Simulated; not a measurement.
# Ti3Au3Gd3, PBE: a self-consistent calculation at fixed positions

Program: an electronic-structure code (development build), plane waves with its own PAW datasets. The cell is a known structure type with other elements put in, at an estimated volume. It was generated, and needn't be a real material.

## Input

Lengths are in Å, energies in eV and positions fractional. Keys for the starting density, mixing and convergence are left out.

```yaml
crystal:
  lattice:
    - [3.78662477, 6.5586254, 0.0]
    - [-3.78662477, 6.5586254, 0.0]
    - [0.0, 0.0, 4.13269305]
  atoms:
    - { symbol: Ti, position: [0.754, 0.246, 0.5], spin: 1.0 }
    - { symbol: Ti, position: [0.246, 0.0, 0.5], spin: 1.0 }
    - { symbol: Ti, position: [0.0, 0.754, 0.5], spin: 1.0 }
    - { symbol: Au, position: [0.0, 0.0, 0.0] }
    - { symbol: Au, position: [0.3333, 0.3334, 0.5] }
    - { symbol: Au, position: [0.6667, 0.6666, 0.5] }
    - { symbol: Gd, position: [0.4125, 0.5875, 0.0], spin: 7.0 }
    - { symbol: Gd, position: [0.5875, 0.0, 0.0], spin: 7.0 }
    - { symbol: Gd, position: [0.0, 0.4125, 0.0], spin: 7.0 }
kpoints:
  mp_grid: { grid: [3, 3, 4], shift: [0.0, 0.0, 0.0] }
magnetization:
  spin_polarized: true
scf:
  occupations: { method: fermi_dirac }
hamiltonian:
  pseudopotentials: { kind: paw }
  xc: pbe
basis:
  ecutwfc: 420
```

## Result

- Free energy: -74947.1122 eV per cell, -8327.4569 eV per atom (its zero depends on the PAW datasets)
- Energy extrapolated to zero smearing: -74946.8755 eV per cell
- Valence electrons: 147
- k-points at the start of the run: 12
- Spin: collinear
- Total spin moment of the cell: about 27.5 μB

Electrons near each atom are the smooth valence density's integral over a sphere (radii in Å: Ti 1.40, Au 1.40, Gd 1.40). The spheres may overlap, only waves up to 11 Å⁻¹ are summed, and the values aren't ionic charges. The spin moments are the program's own, from other spheres that don't overlap.

| Atom | Electrons | Spin moment, μB |
|---|---|---|
| Ti 1 | 10.69 | 1.01 |
| Ti 2 | 10.69 | 1.01 |
| Ti 3 | 10.69 | 1.01 |
| Au 4 | 18.02 | 0.08 |
| Au 5 | 17.95 | 0.08 |
| Au 6 | 17.95 | 0.08 |
| Gd 7 | 15.72 | 7.20 |
| Gd 8 | 15.72 | 7.20 |
| Gd 9 | 15.72 | 7.20 |

Long-wave Fourier components of the smooth valence density, as its integral over the cell times exp(-iG·r), in electrons:

| h k l | d, Å | Re | Im |
|---|---|---|---|
| 0 1 0 | 6.559 | 0.09 | 0.00 |
| 1 0 0 | 6.559 | 0.11 | 0.00 |
| 1 1 0 | 6.559 | 0.11 | 0.00 |
| 0 0 1 | 4.133 | -2.45 | 0.00 |
| 1 2 0 | 3.787 | 18.1 | 7.36 |
| 1 -1 0 | 3.787 | 18.1 | 7.36 |
| 2 1 0 | 3.787 | 18.1 | -7.36 |
| 0 1 1 | 3.497 | 9.63 | 0.00 |
| 0 1 -1 | 3.497 | 9.63 | 0.00 |
| 1 0 1 | 3.497 | 9.62 | 0.00 |
| 1 0 -1 | 3.497 | 9.62 | 0.00 |
| 1 1 1 | 3.497 | 9.62 | 0.00 |
| 1 1 -1 | 3.497 | 9.62 | 0.00 |
| 0 2 0 | 3.279 | 13.6 | 0.00 |

This state isn't known to be the ground state.
